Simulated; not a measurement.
# Sc4Ir6B2, r2SCAN: a self-consistent calculation at fixed positions

Program: an electronic-structure code (development build), plane waves with its own PAW datasets. The cell is disordered. It was generated, and needn't be a real material.

## Input

Lengths are in Å, energies in eV and positions fractional. Keys for the starting density, mixing and convergence are left out.

```yaml
crystal:
  lattice:
    - [5.450789, -0.659024, -0.04096]
    - [-0.220162, 5.589585, 0.164746]
    - [0.367321, -1.509662, 5.922377]
  atoms:
    - { symbol: Sc, position: [0.656078, 0.592313, 0.139192] }
    - { symbol: Sc, position: [0.73551, 0.055759, 0.412337] }
    - { symbol: Sc, position: [0.320171, 0.008688, 0.212332] }
    - { symbol: Sc, position: [0.271165, 0.767827, 0.780367] }
    - { symbol: Ir, position: [0.668472, 0.527265, 0.640871] }
    - { symbol: Ir, position: [0.766165, 0.968544, 0.804479] }
    - { symbol: Ir, position: [0.076055, 0.342703, 0.141792] }
    - { symbol: Ir, position: [0.011152, 0.724605, 0.418587] }
    - { symbol: Ir, position: [0.09021, 0.372304, 0.545737] }
    - { symbol: Ir, position: [0.444286, 0.231986, 0.852378] }
    - { symbol: B, position: [0.125436, 0.075419, 0.675373] }
    - { symbol: B, position: [0.942854, 0.927348, 0.077306] }
kpoints:
  mp_grid: { grid: [4, 4, 3], shift: [0.0, 0.0, 0.5] }
magnetization:
  spin_polarized: false
scf:
  occupations: { method: fermi_dirac }
  lower_state_search: "off"
hamiltonian:
  pseudopotentials: { kind: paw }
  xc: r2scan
basis:
  ecutwfc: 500
```

## Result

- Free energy: -80566.6017 eV per cell, -6713.8835 eV per atom (its zero depends on the PAW datasets)
- Energy extrapolated to zero smearing: -80566.4523 eV per cell
- Valence electrons: 152
- k-points at the start of the run: 26
- Spin: not polarised

Electrons near each atom are the smooth valence density's integral over a sphere (radii in Å: Sc 1.40, Ir 1.40, B 1.15). The spheres may overlap, only waves up to 11 Å⁻¹ are summed, and the values aren't ionic charges.

| Atom | Electrons |
|---|---|
| Sc 1 | 9.79 |
| Sc 2 | 10.18 |
| Sc 3 | 10.03 |
| Sc 4 | 10.11 |
| Ir 5 | 16.36 |
| Ir 6 | 16.50 |
| Ir 7 | 16.25 |
| Ir 8 | 16.63 |
| Ir 9 | 16.60 |
| Ir 10 | 16.51 |
| B 11 | 3.32 |
| B 12 | 3.05 |

Long-wave Fourier components of the smooth valence density, as its integral over the cell times exp(-iG·r), in electrons:

| h k l | d, Å | Re | Im |
|---|---|---|---|
| 0 0 1 | 5.965 | -10.2 | 11.7 |
| 1 0 0 | 5.414 | 13.2 | 5.04 |
| 0 1 0 | 5.401 | -3.32 | -6.79 |
| 0 1 -1 | 4.503 | 9.97 | -11.9 |
| 1 -1 0 | 4.136 | 4.99 | -1.32 |
| 1 0 1 | 4.110 | -27.6 | -24.9 |
| 1 0 -1 | 3.915 | -10.4 | 12.3 |
| 1 -1 1 | 3.767 | 8.68 | 5.21 |
| 0 1 1 | 3.641 | 11.6 | -6.62 |
| 1 1 0 | 3.573 | -17.4 | 5.37 |
| 1 1 -1 | 3.221 | 11.0 | -15.6 |
| 1 -1 -1 | 3.121 | 6.15 | -4.74 |
| 0 0 2 | 2.983 | -10.8 | -4.03 |
| 1 1 1 | 2.930 | -12.0 | 6.20 |

This state isn't known to be the ground state.
